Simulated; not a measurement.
# MgI2, PBE: a self-consistent calculation at fixed positions

Program: an electronic-structure code (development build), plane waves with its own PAW datasets. The cell is strained, with displaced atoms. It was generated, and needn't be a real material.

## Input

Lengths are in Å, energies in eV and positions fractional. Keys for the starting density, mixing and convergence are left out.

```yaml
crystal:
  lattice:
    - [4.21677, -0.002874, -0.077409]
    - [-2.110874, 3.526619, 0.04089]
    - [-0.12864, 0.004195, 6.79278]
  atoms:
    - { symbol: Mg, position: [0.008994, 0.002227, 0.995868] }
    - { symbol: I, position: [0.348053, 0.672163, 0.244556] }
    - { symbol: I, position: [0.670355, 0.345916, 0.750083] }
kpoints:
  mp_grid: { grid: [5, 5, 3], shift: [0.0, 0.5, 0.5] }
magnetization:
  spin_polarized: false
scf:
  occupations: { method: gaussian, width: 0.0242 }
  lower_state_search: "off"
hamiltonian:
  pseudopotentials: { kind: paw }
  xc: pbe
basis:
  ecutwfc: 420
```

## Result

- Free energy: -16952.7571 eV per cell, -5650.9190 eV per atom (its zero depends on the PAW datasets)
- Energy extrapolated to zero smearing: -16952.7571 eV per cell
- Valence electrons: 44
- k-points at the start of the run: 38
- Spin: not polarised

Electrons near each atom are the smooth valence density's integral over a sphere (radii in Å: Mg 1.40, I 1.40). The spheres may overlap, only waves up to 11 Å⁻¹ are summed, and the values aren't ionic charges.

| Atom | Electrons |
|---|---|
| Mg 1 | 8.81 |
| I 2 | 15.14 |
| I 3 | 15.14 |

Long-wave Fourier components of the smooth valence density, as its integral over the cell times exp(-iG·r), in electrons:

| h k l | d, Å | Re | Im |
|---|---|---|---|
| 0 0 1 | 6.789 | 9.53 | 0.24 |
| 1 -1 0 | 3.620 | -2.97 | -0.31 |
| 1 0 0 | 3.615 | -4.79 | 0.29 |
| 0 1 0 | 3.525 | -4.42 | 0.57 |
| 0 0 2 | 3.395 | -14.9 | -0.37 |
| 1 -1 -1 | 3.238 | -12.2 | -0.15 |
| 1 0 -1 | 3.233 | 25.2 | -1.94 |
| 1 -1 1 | 3.152 | 25.8 | 0.17 |
| 1 0 1 | 3.150 | -11.0 | 0.52 |
| 0 1 1 | 3.130 | 24.8 | -0.62 |
| 0 1 -1 | 3.127 | -10.9 | 1.05 |
| 1 -1 -2 | 2.517 | 13.5 | -0.86 |
| 1 0 -2 | 2.514 | 16.0 | -1.58 |
| 0 1 2 | 2.447 | 15.5 | 0.04 |

This state isn't known to be the ground state.
